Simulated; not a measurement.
# Yb2Cu2Si2, PBE: a self-consistent calculation at fixed positions

Program: an electronic-structure code (development build), plane waves with its own PAW datasets. The cell is strained, with displaced atoms. It was generated, and needn't be a real material.

## Input

Lengths are in Å, energies in eV and positions fractional. Keys for the starting density, mixing and convergence are left out.

```yaml
crystal:
  lattice:
    - [2.090664, 3.644492, 0.02932]
    - [-2.123379, 3.66338, 0.02022]
    - [0.015754, 0.049516, 7.354478]
  atoms:
    - { symbol: Yb, position: [0.983236, 0.968237, 0.995368] }
    - { symbol: Yb, position: [0.030236, 0.940354, 0.478095] }
    - { symbol: Cu, position: [0.297647, 0.343798, 0.295153] }
    - { symbol: Cu, position: [0.616381, 0.618195, 0.769371] }
    - { symbol: Si, position: [0.304919, 0.31248, 0.737881] }
    - { symbol: Si, position: [0.623803, 0.653978, 0.259336] }
kpoints:
  mp_grid: { grid: [5, 5, 3], shift: [0.0, 0.0, 0.5] }
magnetization:
  spin_polarized: true
scf:
  occupations: { method: fermi_dirac }
hamiltonian:
  pseudopotentials: { kind: paw }
  xc: pbe
basis:
  ecutwfc: 420
```

## Result

- Free energy: -42114.3634 eV per cell, -7019.0606 eV per atom (its zero depends on the PAW datasets)
- Energy extrapolated to zero smearing: -42114.2107 eV per cell
- Valence electrons: 94
- k-points at the start of the run: 38
- Spin: collinear, with every site's spin moment under 0.01 μB

Electrons near each atom are the smooth valence density's integral over a sphere (radii in Å: Yb 1.40, Cu 1.40, Si 1.40). The spheres may overlap, only waves up to 11 Å⁻¹ are summed, and the values aren't ionic charges.

| Atom | Electrons |
|---|---|
| Yb 1 | 22.00 |
| Yb 2 | 22.15 |
| Cu 3 | 18.80 |
| Cu 4 | 18.72 |
| Si 5 | 3.39 |
| Si 6 | 3.45 |

Long-wave Fourier components of the smooth valence density, as its integral over the cell times exp(-iG·r), in electrons:

| h k l | d, Å | Re | Im |
|---|---|---|---|
| 0 0 1 | 7.354 | -3.13 | -1.82 |
| 0 0 2 | 3.677 | 3.72 | 18.3 |
| 0 1 0 | 3.665 | 12.7 | 7.71 |
| 1 1 0 | 3.654 | 25.3 | 4.79 |
| 1 0 0 | 3.636 | 17.7 | -6.51 |
| 1 1 1 | 3.290 | 26.8 | 4.91 |
| 0 1 1 | 3.284 | -16.9 | -2.48 |
| 0 1 -1 | 3.276 | 21.1 | 6.40 |
| 1 0 1 | 3.273 | -21.8 | 2.18 |
| 1 1 -1 | 3.255 | -21.6 | -11.1 |
| 1 0 -1 | 3.246 | 22.4 | 18.5 |
| 1 1 2 | 2.609 | 31.6 | 12.2 |
| 0 1 2 | 2.599 | 46.6 | 7.05 |
| 1 0 2 | 2.599 | 48.1 | 1.43 |

This state isn't known to be the ground state.
